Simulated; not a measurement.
# S6P2Ag2, r2SCAN: a self-consistent calculation at fixed positions

Program: an electronic-structure code (development build), plane waves with its own PAW datasets. The cell is a slab in vacuum. It was generated, and needn't be a real material.

## Input

Lengths are in Å, energies in eV and positions fractional. Keys for the starting density, mixing and convergence are left out.

```yaml
crystal:
  lattice:
    - [11.647264, 0.0, 0.0]
    - [1.206356, 6.699593, 0.0]
    - [0.0, 0.0, 12.292583]
  atoms:
    - { symbol: S, position: [0.383907, 0.362273, 0.165744] }
    - { symbol: S, position: [0.201478, 0.958666, 0.124289] }
    - { symbol: P, position: [0.491567, 0.383129, 0.027974] }
    - { symbol: P, position: [0.636916, 0.678069, 0.017681] }
    - { symbol: S, position: [0.657226, 0.350637, 0.075385] }
    - { symbol: S, position: [0.91349, 0.960946, 0.206434] }
    - { symbol: S, position: [0.931689, 0.444187, 0.140758] }
    - { symbol: S, position: [0.64584, 0.872707, 0.143275] }
    - { symbol: Ag, position: [0.163447, 0.366831, 0.082902] }
    - { symbol: Ag, position: [0.402963, 0.950084, 0.201779] }
kpoints:
  mp_grid: { grid: [2, 3, 1], shift: [0.5, 0.0, 0.0] }
magnetization:
  spin_polarized: false
scf:
  occupations: { method: fermi_dirac }
  lower_state_search: "off"
hamiltonian:
  pseudopotentials: { kind: paw }
  xc: r2scan
basis:
  ecutwfc: 500
```

## Result

- Free energy: -22151.8253 eV per cell, -2215.1825 eV per atom (its zero depends on the PAW datasets)
- Energy extrapolated to zero smearing: -22151.6331 eV per cell
- Valence electrons: 84
- k-points at the start of the run: 3
- Spin: not polarised

Electrons near each atom are the smooth valence density's integral over a sphere (radii in Å: S 1.32, P 1.39, Ag 1.40). The spheres may overlap, only waves up to 11 Å⁻¹ are summed, and the values aren't ionic charges.

| Atom | Electrons |
|---|---|
| S 1 | 5.23 |
| S 2 | 4.94 |
| P 3 | 4.70 |
| P 4 | 4.38 |
| S 5 | 5.45 |
| S 6 | 4.69 |
| S 7 | 4.80 |
| S 8 | 5.25 |
| Ag 9 | 17.75 |
| Ag 10 | 17.82 |

Long-wave Fourier components of the smooth valence density, as the integral over the cell of the density times exp(-iG·r), in electrons:

| h k l | d, Å | Re | Im |
|---|---|---|---|
| 0 0 1 | 12.293 | 51.4 | -54.1 |
| 1 0 0 | 11.463 | -12.0 | -17.6 |
| 1 0 1 | 8.383 | -18.5 | -1.67 |
| 1 0 -1 | 8.383 | 9.38 | -18.3 |
| 0 1 0 | 6.700 | 2.56 | -10.1 |
| 1 1 0 | 6.290 | -23.1 | -10.2 |
| 0 0 2 | 6.146 | -3.89 | -51.8 |
| 0 1 1 | 5.883 | -12.4 | -23.2 |
| 0 1 -1 | 5.883 | -6.59 | 0.49 |
| 2 0 0 | 5.731 | -0.07 | -1.42 |
| 1 1 1 | 5.600 | -23.0 | 13.0 |
| 1 1 -1 | 5.600 | -5.39 | -20.2 |
| 1 0 2 | 5.417 | -7.91 | 5.92 |
| 1 0 -2 | 5.417 | 21.0 | 1.18 |

This state isn't known to be the ground state.
